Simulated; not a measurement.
# Se3, a composed functional: a self-consistent calculation at fixed positions

Program: an electronic-structure code (development build), plane waves with its own PAW datasets. The cell is a known structure type with other elements put in, at an estimated volume. It was generated, and needn't be a real material.

## Input

Lengths are in Å, energies in eV and positions fractional. Keys for the starting density, mixing and convergence are left out.

```yaml
crystal:
  lattice:
    - [4.143222, 0.0, 0.0]
    - [-2.071611, 3.588138, 0.0]
    - [0.0, 0.0, 5.510652]
  atoms:
    - { symbol: Se, position: [0.269, 0.0, 0.3333] }
    - { symbol: Se, position: [0.0, 0.269, 0.66663] }
    - { symbol: Se, position: [0.731, 0.731, 0.99997] }
kpoints:
  mp_grid: { grid: [5, 5, 3], shift: [0.0, 0.0, 0.0] }
magnetization:
  spin_polarized: false
scf:
  occupations: { method: fermi_dirac, width: 0.0177 }
  lower_state_search: "off"
hamiltonian:
  pseudopotentials: { kind: paw }
  xc: { exchange: r2scan, correlation: pbesol }
basis:
  ecutwfc: 500
```

## Result

- Free energy: -16451.1785 eV per cell, -5483.7262 eV per atom (its zero depends on the PAW datasets)
- Energy extrapolated to zero smearing: -16451.1785 eV per cell
- Valence electrons: 48
- k-points at the start of the run: 12
- Spin: not polarised

Electrons near each atom are the smooth valence density's integral over a sphere (radii in Å: Se 1.40). The spheres may overlap, only waves up to 11 Å⁻¹ are summed, and the values aren't ionic charges.

| Atom | Electrons |
|---|---|
| Se 1 | 14.71 |
| Se 2 | 14.71 |
| Se 3 | 14.71 |

Long-wave Fourier components of the smooth valence density, as its integral over the cell times exp(-iG·r), in electrons:

| h k l | d, Å | Re | Im |
|---|---|---|---|
| 0 1 0 | 3.588 | 9.04 | 0.00 |
| 1 0 0 | 3.588 | 9.04 | 0.00 |
| 1 -1 0 | 3.588 | 9.04 | 0.00 |
| 0 1 1 | 3.007 | 3.22 | 5.59 |
| 0 1 -1 | 3.007 | -15.3 | 26.5 |
| 1 0 1 | 3.007 | -15.3 | 26.5 |
| 1 0 -1 | 3.007 | 3.23 | 5.58 |
| 1 -1 1 | 3.007 | -6.45 | 0.00 |
| 1 -1 -1 | 3.007 | 30.7 | -0.01 |
| 0 1 2 | 2.185 | -12.0 | 20.8 |
| 0 1 -2 | 2.185 | 2.64 | 4.57 |
| 1 0 2 | 2.185 | 2.64 | 4.57 |
| 1 0 -2 | 2.185 | -12.0 | 20.8 |
| 1 -1 2 | 2.185 | 24.1 | 0.01 |

This state isn't known to be the ground state.
